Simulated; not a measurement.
# K2H6RhNa, r2SCAN with spin-orbit coupling: a self-consistent calculation at fixed positions

Program: an electronic-structure code (development build), plane waves with its own PAW datasets. The cell is a known structure type with other elements put in, at an estimated volume. It was generated, and needn't be a real material.

## Input

Lengths are in Å, energies in eV and positions fractional. Keys for the starting density, mixing and convergence are left out.

```yaml
crystal:
  lattice:
    - [0.0, 4.013209, 4.013209]
    - [4.013209, 0.0, 4.013209]
    - [4.013209, 4.013209, 0.0]
  atoms:
    - { symbol: K, position: [0.25, 0.25, 0.25] }
    - { symbol: K, position: [0.75, 0.75, 0.75] }
    - { symbol: H, position: [0.762, 0.238, 0.238] }
    - { symbol: H, position: [0.238, 0.762, 0.238] }
    - { symbol: H, position: [0.238, 0.762, 0.762] }
    - { symbol: H, position: [0.762, 0.238, 0.762] }
    - { symbol: H, position: [0.238, 0.238, 0.762] }
    - { symbol: H, position: [0.762, 0.762, 0.238] }
    - { symbol: Rh, position: [0.0, 0.0, 0.0] }
    - { symbol: Na, position: [0.5, 0.5, 0.5] }
kpoints:
  mp_grid: { grid: [4, 4, 4], shift: [0.0, 0.0, 0.0] }
magnetization:
  noncollinear: true
  spin_orbit: true
scf:
  occupations: { method: fermi_dirac }
hamiltonian:
  pseudopotentials: { kind: paw_fr }
  xc: r2scan
basis:
  ecutwfc: 500
```

## Result

- Free energy: -11079.0914 eV per cell, -1107.9091 eV per atom (its zero depends on the PAW datasets)
- Energy extrapolated to zero smearing: -11079.0913 eV per cell
- Valence electrons: 50
- k-points at the start of the run: 8
- Spin: spinor wavefunctions, with every site's spin moment under 0.01 μB

Electrons near each atom are the smooth valence density's integral over a sphere (radii in Å: K 1.40, H 0.66, Rh 1.40, Na 1.40). The spheres may overlap, only waves up to 11 Å⁻¹ are summed, and the values aren't ionic charges.

| Atom | Electrons |
|---|---|
| K 1 | 7.86 |
| K 2 | 7.86 |
| H 3 | 0.63 |
| H 4 | 0.63 |
| H 5 | 0.63 |
| H 6 | 0.63 |
| H 7 | 0.63 |
| H 8 | 0.63 |
| Rh 9 | 16.06 |
| Na 10 | 8.43 |

Long-wave Fourier components of the smooth valence density, as its integral over the cell times exp(-iG·r), in electrons:

| h k l | d, Å | Re | Im |
|---|---|---|---|
| 0 0 1 | 4.634 | 6.65 | 0.00 |
| 0 1 0 | 4.634 | 6.65 | 0.00 |
| 1 0 0 | 4.634 | 6.65 | 0.00 |
| 1 1 1 | 4.634 | 6.65 | 0.00 |
| 0 1 1 | 4.013 | 9.49 | 0.00 |
| 1 0 1 | 4.013 | 9.49 | 0.00 |
| 1 1 0 | 4.013 | 9.49 | 0.00 |
| 0 1 -1 | 2.838 | 24.8 | 0.00 |
| 1 0 -1 | 2.838 | 24.8 | 0.00 |
| 1 1 2 | 2.838 | 24.8 | 0.00 |
| 1 2 1 | 2.838 | 24.8 | 0.00 |
| 1 -1 0 | 2.838 | 24.8 | 0.00 |
| 2 1 1 | 2.838 | 24.8 | 0.00 |
| 0 1 2 | 2.420 | 2.35 | 0.00 |

This state isn't known to be the ground state.
